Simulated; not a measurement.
# N4Li4H8, r2SCAN: a self-consistent calculation at fixed positions

Program: an electronic-structure code (development build), plane waves with its own PAW datasets. The cell is a slab in vacuum. It was generated, and needn't be a real material.

## Input

Lengths are in Å, energies in eV and positions fractional. Keys for the starting density, mixing and convergence are left out.

```yaml
crystal:
  lattice:
    - [5.091242, 0.0, 0.0]
    - [-0.22835, 5.177735, 0.0]
    - [0.0, 0.0, 21.60785369]
  atoms:
    - { symbol: "N", position: [0.993043, 0.061584, 0.54354551] }
    - { symbol: "N", position: [0.446271, 0.041125, 0.43597524] }
    - { symbol: "N", position: [0.45978, 0.521121, 0.54183402] }
    - { symbol: "N", position: [0.998803, 0.513619, 0.43698032] }
    - { symbol: Li, position: [0.689306, 0.266544, 0.48805366] }
    - { symbol: Li, position: [0.224805, 0.763703, 0.4904777] }
    - { symbol: H, position: [0.809046, 0.894351, 0.54584136] }
    - { symbol: H, position: [0.621364, 0.883966, 0.42945794] }
    - { symbol: H, position: [0.536551, 0.681881, 0.54539065] }
    - { symbol: H, position: [0.810401, 0.608278, 0.43597115] }
    - { symbol: H, position: [0.002984, 0.052098, 0.58956825] }
    - { symbol: H, position: [0.433984, 0.041254, 0.3980722] }
    - { symbol: H, position: [0.367548, 0.542835, 0.58979735] }
    - { symbol: H, position: [0.998539, 0.402218, 0.39337549] }
    - { symbol: Li, position: [0.193932, 0.274111, 0.49016063] }
    - { symbol: Li, position: [0.690595, 0.307669, 0.60662451] }
kpoints:
  mp_grid: { grid: [4, 4, 1], shift: [0.5, 0.0, 0.0] }
magnetization:
  spin_polarized: false
scf:
  occupations: { method: fermi_dirac }
  lower_state_search: "off"
hamiltonian:
  pseudopotentials: { kind: paw }
  xc: r2scan
efield:
  axis: 3
  dipole_correction: true
  amplitude: 0.179
basis:
  ecutwfc: 500
```

## Result

- Free energy: -2489.9020 eV per cell, -155.6189 eV per atom (its zero depends on the PAW datasets)
- Energy extrapolated to zero smearing: -2489.8628 eV per cell
- Valence electrons: 40
- k-points at the start of the run: 8
- Spin: not polarised

Electrons near each atom are the smooth valence density's integral over a sphere (radii in Å: N 1.02, Li 1.40, H 0.66). The spheres may overlap, only waves up to 11 Å⁻¹ are summed, and the values aren't ionic charges.

| Atom | Electrons |
|---|---|
| N 1 | 5.07 |
| N 2 | 5.27 |
| N 3 | 5.27 |
| N 4 | 5.08 |
| Li 5 | 3.12 |
| Li 6 | 3.13 |
| H 7 | 0.68 |
| H 8 | 0.68 |
| H 9 | 1.22 |
| H 10 | 0.85 |
| H 11 | 1.03 |
| H 12 | 1.43 |
| H 13 | 0.79 |
| H 14 | 0.82 |
| Li 15 | 3.56 |
| Li 16 | 2.51 |

Long-wave Fourier components of the smooth valence density, as its integral over the cell times exp(-iG·r), in electrons:

| h k l | d, Å | Re | Im |
|---|---|---|---|
| 0 0 1 | 21.608 | -36.9 | -0.55 |
| 0 0 2 | 10.804 | 28.7 | 1.15 |
| 0 0 3 | 7.203 | -17.9 | -1.60 |
| 0 0 4 | 5.402 | 7.32 | 1.61 |
| 0 1 0 | 5.178 | -1.32 | -4.82 |
| 1 0 0 | 5.086 | -0.48 | -1.55 |
| 0 1 1 | 5.035 | 1.99 | 3.80 |
| 0 1 -1 | 5.035 | 0.35 | 4.73 |
| 1 0 1 | 4.951 | -0.96 | 1.39 |
| 1 0 -1 | 4.951 | 1.68 | 2.21 |
| 0 1 2 | 4.669 | -2.01 | -2.15 |
| 0 1 -2 | 4.669 | 0.43 | -3.59 |
| 1 0 2 | 4.602 | 2.07 | -1.80 |
| 1 0 -2 | 4.602 | -2.15 | -3.04 |

This state isn't known to be the ground state.
